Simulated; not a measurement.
# GdCuGa3, r2SCANh: a self-consistent calculation at fixed positions

Program: an electronic-structure code (development build), plane waves with its own PAW datasets. The cell is strained, with displaced atoms. It was generated, and needn't be a real material.

## Input

Lengths are in Å, energies in eV and positions fractional. Keys for the starting density, mixing and convergence are left out.

```yaml
crystal:
  lattice:
    - [-0.002956, 4.183321, -0.051485]
    - [4.159971, -0.002956, -0.097873]
    - [2.203644, 2.156008, -5.503391]
  atoms:
    - { symbol: Gd, position: [0.119566, 0.113645, 0.767079], spin: 7.0 }
    - { symbol: Cu, position: [0.52428, 0.512447, 0.965954], spin: 1.0 }
    - { symbol: Ga, position: [0.873112, 0.383511, 0.278526], spin: 0.0 }
    - { symbol: Ga, position: [0.360664, 0.871106, 0.262904], spin: 0.0 }
    - { symbol: Ga, position: [0.750606, 0.740851, 0.514661], spin: 0.0 }
kpoints:
  mp_grid: { grid: [3, 3, 2], shift: [0, 0, 0] }
magnetization:
  spin_polarized: true
scf:
  occupations: { method: gaussian, width: 0.1347 }
hamiltonian:
  pseudopotentials: { kind: paw }
  xc: r2scanh
basis:
  ecutwfc: 500
```

## Result

The hybrid ran on the mesh above. Its free energy and density were then corrected to a 5×5×4 mesh, by adding the change that an r2SCAN run showed between the two meshes.

- Free energy: -27347.2279 eV per cell, -5469.4456 eV per atom (its zero depends on the PAW datasets)
- Valence electrons: 76
- k-points at the start of the run: 10
- Spin: collinear
- Total spin moment of the cell: about 7.1 μB

Electrons near each atom are the smooth valence density's integral over a sphere (radii in Å: Gd 1.40, Cu 1.40, Ga 1.40). The spheres may overlap, only waves up to 11 Å⁻¹ are summed, and the values aren't ionic charges. The spin moments are the program's own, from other spheres that don't overlap.

| Atom | Electrons | Spin moment, μB |
|---|---|---|
| Gd 1 | 15.56 | 7.16 |
| Cu 2 | 18.65 | 0.00 |
| Ga 3 | 12.18 | 0.00 |
| Ga 4 | 12.17 | 0.00 |
| Ga 5 | 12.44 | -0.02 |

Long-wave Fourier components of the smooth valence density, as its integral over the cell times exp(-iG·r), in electrons:

| h k l | d, Å | Re | Im |
|---|---|---|---|
| 0 0 1 | 5.423 | 4.27 | -3.25 |
| 0 1 1 | 3.943 | -5.75 | -2.92 |
| 1 0 1 | 3.935 | -9.05 | -4.30 |
| 1 0 0 | 3.871 | -6.22 | 3.75 |
| 0 1 0 | 3.822 | -7.85 | 4.00 |
| 1 -1 0 | 2.952 | 15.5 | -3.21 |
| 1 1 1 | 2.945 | 15.8 | 1.07 |
| 0 1 2 | 2.793 | -16.8 | 9.52 |
| 1 0 2 | 2.769 | -18.6 | 14.6 |
| 0 0 2 | 2.712 | -4.55 | 10.6 |
| 1 0 -1 | 2.703 | -17.9 | -11.2 |
| 0 1 -1 | 2.667 | -17.1 | -11.9 |
| 1 1 2 | 2.644 | 9.72 | 29.2 |
| 1 -1 -1 | 2.610 | 8.52 | -29.6 |

This state isn't known to be the ground state.
